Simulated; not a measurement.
# Y3Ga3Mg3, PBE: a self-consistent calculation at fixed positions

Program: an electronic-structure code (development build), plane waves with its own PAW datasets. The cell is strained, with displaced atoms. It was generated, and needn't be a real material.

## Input

Lengths are in Å, energies in eV and positions fractional. Keys for the starting density, mixing and convergence are left out.

```yaml
crystal:
  lattice:
    - [3.831514, 6.660722, -0.107907]
    - [-3.716081, 6.594077, -0.069924]
    - [-0.023099, -0.062438, 4.371782]
  atoms:
    - { symbol: "Y", position: [0.553573, 0.405536, 0.509496] }
    - { symbol: "Y", position: [0.399469, 0.016181, 0.474624] }
    - { symbol: "Y", position: [0.995215, 0.562383, 0.50558] }
    - { symbol: Ga, position: [0.368647, 0.305099, 0.017648] }
    - { symbol: Ga, position: [0.699046, 0.640775, 0.008865] }
    - { symbol: Ga, position: [0.016731, 0.921632, 0.559491] }
    - { symbol: Mg, position: [0.253558, 0.82021, 0.004352] }
    - { symbol: Mg, position: [0.754534, 0.048431, 0.020573] }
    - { symbol: Mg, position: [0.002817, 0.25612, 0.033724] }
kpoints:
  mp_grid: { grid: [3, 3, 4], shift: [0.5, 0.0, 0.0] }
magnetization:
  spin_polarized: false
scf:
  occupations: { method: fermi_dirac }
  lower_state_search: "off"
hamiltonian:
  pseudopotentials: { kind: paw }
  xc: pbe
basis:
  ecutwfc: 420
```

## Result

- Free energy: -28668.9013 eV per cell, -3185.4335 eV per atom (its zero depends on the PAW datasets)
- Energy extrapolated to zero smearing: -28668.8197 eV per cell
- Valence electrons: 102
- k-points at the start of the run: 19
- Spin: not polarised

Electrons near each atom are the smooth valence density's integral over a sphere (radii in Å: Y 1.40, Ga 1.40, Mg 1.40). The spheres may overlap, only waves up to 11 Å⁻¹ are summed, and the values aren't ionic charges.

| Atom | Electrons |
|---|---|
| Y 1 | 8.79 |
| Y 2 | 8.81 |
| Y 3 | 8.82 |
| Ga 4 | 12.13 |
| Ga 5 | 11.99 |
| Ga 6 | 12.07 |
| Mg 7 | 9.03 |
| Mg 8 | 9.01 |
| Mg 9 | 9.02 |

Long-wave Fourier components of the smooth valence density, as its integral over the cell times exp(-iG·r), in electrons:

| h k l | d, Å | Re | Im |
|---|---|---|---|
| 1 1 0 | 6.625 | 2.14 | 1.41 |
| 1 0 0 | 6.607 | 2.29 | -0.98 |
| 0 1 0 | 6.509 | 4.18 | -2.50 |
| 0 0 1 | 4.370 | 13.9 | -1.38 |
| 2 1 0 | 3.841 | 7.99 | -5.56 |
| 1 2 0 | 3.783 | 24.4 | 10.1 |
| 1 -1 0 | 3.773 | 11.1 | -13.7 |
| 1 1 -1 | 3.695 | -2.08 | -12.5 |
| 1 0 -1 | 3.683 | -7.13 | 0.75 |
| 0 1 -1 | 3.637 | 1.26 | -8.63 |
| 0 1 1 | 3.620 | -6.90 | -5.66 |
| 1 0 1 | 3.608 | -6.84 | 7.98 |
| 1 1 1 | 3.603 | -6.75 | -2.71 |
| 2 2 0 | 3.312 | 0.54 | 11.1 |

This state isn't known to be the ground state.
